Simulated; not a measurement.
# LaSi2Co2, PBE: a self-consistent calculation at fixed positions

Program: an electronic-structure code (development build), plane waves with its own PAW datasets. The cell is strained, with displaced atoms. It was generated, and needn't be a real material.

## Input

Lengths are in Å, energies in eV and positions fractional. Keys for the starting density, mixing and convergence are left out.

```yaml
crystal:
  lattice:
    - [-0.005186, 3.985966, -0.004224]
    - [3.970608, -0.005186, -0.003736]
    - [1.987397, 1.995689, -4.94412]
  atoms:
    - { symbol: La, position: [0.991487, 0.027948, 0.991812] }
    - { symbol: Si, position: [0.363855, 0.380573, 0.241618] }
    - { symbol: Si, position: [0.614652, 0.625981, 0.760454] }
    - { symbol: Co, position: [0.759589, 0.271178, 0.499956] }
    - { symbol: Co, position: [0.270147, 0.757817, 0.491638] }
kpoints:
  mp_grid: { grid: [5, 5, 4], shift: [0.0, 0.0, 0.0] }
magnetization:
  spin_polarized: false
scf:
  occupations: { method: fermi_dirac }
  lower_state_search: "off"
hamiltonian:
  pseudopotentials: { kind: paw }
  xc: pbe
basis:
  ecutwfc: 420
```

## Result

- Free energy: -17777.2573 eV per cell, -3555.4515 eV per atom (its zero depends on the PAW datasets)
- Energy extrapolated to zero smearing: -17777.1932 eV per cell
- Valence electrons: 53
- k-points at the start of the run: 51
- Spin: not polarised

Electrons near each atom are the smooth valence density's integral over a sphere (radii in Å: La 1.40, Si 1.40, Co 1.39). The spheres may overlap, only waves up to 11 Å⁻¹ are summed, and the values aren't ionic charges.

| Atom | Electrons |
|---|---|
| La 1 | 8.37 |
| Si 2 | 3.79 |
| Si 3 | 3.76 |
| Co 4 | 16.87 |
| Co 5 | 16.86 |

Long-wave Fourier components of the smooth valence density, as its integral over the cell times exp(-iG·r), in electrons:

| h k l | d, Å | Re | Im |
|---|---|---|---|
| 0 0 1 | 4.940 | -22.5 | -0.42 |
| 1 0 1 | 3.699 | 3.04 | 0.40 |
| 1 0 0 | 3.694 | 2.10 | 0.21 |
| 0 1 1 | 3.687 | 4.76 | -0.74 |
| 0 1 0 | 3.682 | 1.73 | -0.81 |
| 1 -1 0 | 2.817 | -19.1 | 1.03 |
| 1 1 1 | 2.809 | -18.8 | 3.70 |
| 1 0 2 | 2.542 | 4.01 | 0.48 |
| 0 1 2 | 2.537 | 1.43 | -0.15 |
| 1 0 -1 | 2.536 | 4.99 | -0.08 |
| 0 1 -1 | 2.533 | 3.89 | -0.69 |
| 0 0 2 | 2.470 | 23.9 | 1.47 |
| 1 -1 1 | 2.447 | 24.8 | 1.24 |
| 1 -1 -1 | 2.447 | 24.8 | -0.19 |

This state isn't known to be the ground state.
